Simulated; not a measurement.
# La2Se4V2O2, a composed functional: a self-consistent calculation at fixed positions

Program: an electronic-structure code (development build), plane waves with its own PAW datasets. The cell is strained, with displaced atoms. It was generated, and needn't be a real material.

## Input

Lengths are in Å, energies in eV and positions fractional. Keys for the starting density, mixing and convergence are left out.

```yaml
crystal:
  lattice:
    - [-0.000817, 3.865527, -0.011023]
    - [5.866259, -1.933995, 0.034618]
    - [-0.013653, 0.023927, -8.511671]
  atoms:
    - { symbol: La, position: [0.229026, 0.46155, 0.797117] }
    - { symbol: La, position: [0.768942, 0.546877, 0.193909] }
    - { symbol: Se, position: [0.962567, 0.899061, 0.797475] }
    - { symbol: Se, position: [0.050924, 0.089448, 0.193486] }
    - { symbol: Se, position: [0.642458, 0.281598, 0.537851] }
    - { symbol: Se, position: [0.376084, 0.719774, 0.470435] }
    - { symbol: V, position: [0.486658, 0.995071, 0.000587] }
    - { symbol: V, position: [0.004965, 0.994196, 0.500574] }
    - { symbol: O, position: [0.666218, 0.320316, 0.94602] }
    - { symbol: O, position: [0.330745, 0.684184, 0.068779] }
kpoints:
  mp_grid: { grid: [3, 2, 1], shift: [0, 0, 0] }
magnetization:
  spin_polarized: false
scf:
  occupations: { method: fermi_dirac }
hamiltonian:
  pseudopotentials: { kind: paw }
  xc: { preset: r2scan0, exx: 0.227 }
basis:
  ecutwfc: 500
```

## Result

The hybrid ran on the mesh above. Its free energy and density were then corrected to a 5×3×2 mesh, by adding the change that an r2SCAN run showed between the two meshes.

- Free energy: -41421.2114 eV per cell, -4142.1211 eV per atom (its zero depends on the PAW datasets)
- Valence electrons: 124
- k-points at the start of the run: 4
- Spin: not polarised

Electrons near each atom are the smooth valence density's integral over a sphere (radii in Å: La 1.40, Se 1.40, V 1.40, O 0.95). The spheres may overlap, only waves up to 11 Å⁻¹ are summed, and the values aren't ionic charges.

| Atom | Electrons |
|---|---|
| La 1 | 8.09 |
| La 2 | 8.14 |
| Se 3 | 15.21 |
| Se 4 | 15.22 |
| Se 5 | 15.19 |
| Se 6 | 15.20 |
| V 7 | 12.39 |
| V 8 | 12.01 |
| O 9 | 5.76 |
| O 10 | 5.79 |

Long-wave Fourier components of the smooth valence density, as its integral over the cell times exp(-iG·r), in electrons:

| h k l | d, Å | Re | Im |
|---|---|---|---|
| 0 0 1 | 8.511 | -3.21 | 0.71 |
| 0 1 0 | 5.866 | 20.6 | 2.11 |
| 0 1 -1 | 4.845 | 5.59 | 0.27 |
| 0 1 1 | 4.815 | 2.26 | -0.85 |
| 0 0 2 | 4.256 | 20.8 | -3.86 |
| 1 -1 0 | 3.672 | 4.10 | -2.28 |
| 1 0 0 | 3.671 | 3.52 | -1.14 |
| 0 1 -2 | 3.455 | 12.9 | -0.06 |
| 0 1 2 | 3.434 | -7.18 | -1.06 |
| 1 -1 1 | 3.381 | 3.35 | -2.43 |
| 1 0 1 | 3.375 | -3.19 | -0.79 |
| 1 0 -1 | 3.367 | 4.88 | -1.96 |
| 1 -1 -1 | 3.362 | -6.68 | -0.76 |
| 0 2 0 | 2.933 | 4.96 | 1.69 |

This state isn't known to be the ground state.
